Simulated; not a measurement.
# LuK2B2O6, r2SCAN: a self-consistent calculation at fixed positions

Program: an electronic-structure code (development build), plane waves with its own PAW datasets. The cell is a known structure type with other elements put in, at an estimated volume, with no exact symmetry. It was generated, and needn't be a real material.

## Input

Lengths are in Å, energies in eV and positions fractional. Keys for the starting density, mixing and convergence are left out.

```yaml
crystal:
  lattice:
    - [2.88949613, 4.83832616, -0.02796205]
    - [-2.65673119, 4.7039389, 0.06277768]
    - [-0.17788467, -3.15853708, 6.12075026]
  atoms:
    - { symbol: Lu, position: [0.980941, 0.015744, 0.974078] }
    - { symbol: K, position: [0.190083, 0.217221, 0.621064] }
    - { symbol: K, position: [0.803217, 0.794923, 0.384001] }
    - { symbol: B, position: [0.427245, 0.39484, 0.211764] }
    - { symbol: B, position: [0.572786, 0.556487, 0.769505] }
    - { symbol: O, position: [0.255751, 0.270049, 0.214656] }
    - { symbol: O, position: [0.723282, 0.239921, 0.205343] }
    - { symbol: O, position: [0.258841, 0.699725, 0.212545] }
    - { symbol: O, position: [0.341607, 0.73115, 0.768645] }
    - { symbol: O, position: [0.718506, 0.769065, 0.787398] }
    - { symbol: O, position: [0.740305, 0.266222, 0.760005] }
kpoints:
  mp_grid: { grid: [4, 4, 3], shift: [0.0, 0.0, 0.0] }
magnetization:
  spin_polarized: false
scf:
  occupations: { method: gaussian, width: 0.0289 }
  lower_state_search: "off"
hamiltonian:
  pseudopotentials: { kind: paw }
  xc: r2scan
basis:
  ecutwfc: 500
```

## Result

- Free energy: -21563.6276 eV per cell, -1960.3298 eV per atom (its zero depends on the PAW datasets)
- Energy extrapolated to zero smearing: -21563.6257 eV per cell
- Valence electrons: 85
- k-points at the start of the run: 26
- Spin: not polarised

Electrons near each atom are the smooth valence density's integral over a sphere (radii in Å: Lu 1.40, K 1.40, B 1.15, O 0.95). The spheres may overlap, only waves up to 11 Å⁻¹ are summed, and the values aren't ionic charges.

| Atom | Electrons |
|---|---|
| Lu 1 | 23.14 |
| K 2 | 7.83 |
| K 3 | 7.83 |
| B 4 | 4.51 |
| B 5 | 5.64 |
| O 6 | 5.76 |
| O 7 | 5.79 |
| O 8 | 5.75 |
| O 9 | 6.04 |
| O 10 | 5.65 |
| O 11 | 5.97 |

Long-wave Fourier components of the smooth valence density, as its integral over the cell times exp(-iG·r), in electrons:

| h k l | d, Å | Re | Im |
|---|---|---|---|
| 0 0 1 | 6.130 | 18.3 | 4.09 |
| 1 0 0 | 4.701 | 16.1 | 3.37 |
| 1 1 -1 | 4.605 | 15.6 | -2.67 |
| 0 1 0 | 4.581 | 18.0 | -2.89 |
| 1 0 -1 | 4.365 | 20.1 | 1.68 |
| 1 1 0 | 4.247 | 21.3 | 1.39 |
| 0 1 -1 | 4.125 | 19.7 | -6.11 |
| 0 1 1 | 3.337 | 12.0 | 1.80 |
| 1 0 1 | 3.310 | 8.94 | 2.40 |
| 1 1 -2 | 3.295 | 9.77 | -2.44 |
| 0 0 2 | 3.065 | -10.3 | 2.50 |
| 1 0 -2 | 2.976 | 36.4 | -3.32 |
| 1 1 1 | 2.924 | 34.6 | 3.74 |
| 0 1 -2 | 2.850 | 33.5 | -7.44 |

This state isn't known to be the ground state.
